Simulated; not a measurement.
# Si6Se8, r2SCAN: a self-consistent calculation at fixed positions

Program: an electronic-structure code (development build), plane waves with its own PAW datasets. The cell is a known structure type with other elements put in, at an estimated volume. It was generated, and needn't be a real material.

## Input

Lengths are in Å, energies in eV and positions fractional. Keys for the starting density, mixing and convergence are left out.

```yaml
crystal:
  lattice:
    - [0.0, 5.190988, 5.190988]
    - [5.190988, 0.0, 5.190988]
    - [5.190988, 5.190988, 0.0]
  atoms:
    - { symbol: Si, position: [0.0, 0.0, 0.0] }
    - { symbol: Si, position: [0.5, 0.0, 0.0] }
    - { symbol: Si, position: [0.0, 0.0, 0.5] }
    - { symbol: Si, position: [0.0, 0.5, 0.0] }
    - { symbol: Si, position: [0.625, 0.625, 0.625] }
    - { symbol: Si, position: [0.375, 0.375, 0.375] }
    - { symbol: Se, position: [0.21832, 0.76056, 0.76056] }
    - { symbol: Se, position: [0.23944, 0.23944, 0.78168] }
    - { symbol: Se, position: [0.76056, 0.21832, 0.76056] }
    - { symbol: Se, position: [0.23944, 0.23944, 0.23944] }
    - { symbol: Se, position: [0.76056, 0.76056, 0.76056] }
    - { symbol: Se, position: [0.23944, 0.78168, 0.23944] }
    - { symbol: Se, position: [0.76056, 0.76056, 0.21832] }
    - { symbol: Se, position: [0.78168, 0.23944, 0.23944] }
kpoints:
  mp_grid: { grid: [3, 3, 3], shift: [0.0, 0.0, 0.0] }
magnetization:
  spin_polarized: false
scf:
  occupations: { method: fermi_dirac }
  lower_state_search: "off"
hamiltonian:
  pseudopotentials: { kind: paw }
  xc: r2scan
basis:
  ecutwfc: 500
```

## Result

- Free energy: -47657.2844 eV per cell, -3404.0917 eV per atom (its zero depends on the PAW datasets)
- Energy extrapolated to zero smearing: -47657.1927 eV per cell
- Valence electrons: 152
- k-points at the start of the run: 4
- Spin: not polarised

Electrons near each atom are the smooth valence density's integral over a sphere (radii in Å: Si 1.40, Se 1.40). The spheres may overlap, only waves up to 11 Å⁻¹ are summed, and the values aren't ionic charges.

| Atom | Electrons |
|---|---|
| Si 1 | 3.47 |
| Si 2 | 3.47 |
| Si 3 | 3.47 |
| Si 4 | 3.47 |
| Si 5 | 3.31 |
| Si 6 | 3.31 |
| Se 7 | 15.23 |
| Se 8 | 15.23 |
| Se 9 | 15.23 |
| Se 10 | 15.23 |
| Se 11 | 15.23 |
| Se 12 | 15.23 |
| Se 13 | 15.23 |
| Se 14 | 15.23 |

Long-wave Fourier components of the smooth valence density, as its integral over the cell times exp(-iG·r), in electrons:

| h k l | d, Å | Re | Im |
|---|---|---|---|
| 0 0 1 | 5.994 | 13.0 | 0.00 |
| 0 1 0 | 5.994 | 13.0 | 0.00 |
| 1 0 0 | 5.994 | 13.0 | 0.00 |
| 1 1 1 | 5.994 | -13.0 | 0.00 |
| 0 1 -1 | 3.671 | 4.84 | 0.00 |
| 1 0 -1 | 3.671 | 4.84 | 0.00 |
| 1 1 2 | 3.671 | -4.84 | 0.00 |
| 1 2 1 | 3.671 | -4.84 | 0.00 |
| 1 -1 0 | 3.671 | 4.84 | 0.00 |
| 2 1 1 | 3.671 | -4.84 | 0.00 |
| 0 1 2 | 3.130 | 0.84 | 0.00 |
| 0 2 1 | 3.130 | 0.84 | 0.00 |
| 1 0 2 | 3.130 | 0.84 | 0.00 |
| 1 1 -1 | 3.130 | -0.84 | 0.00 |

This state isn't known to be the ground state.
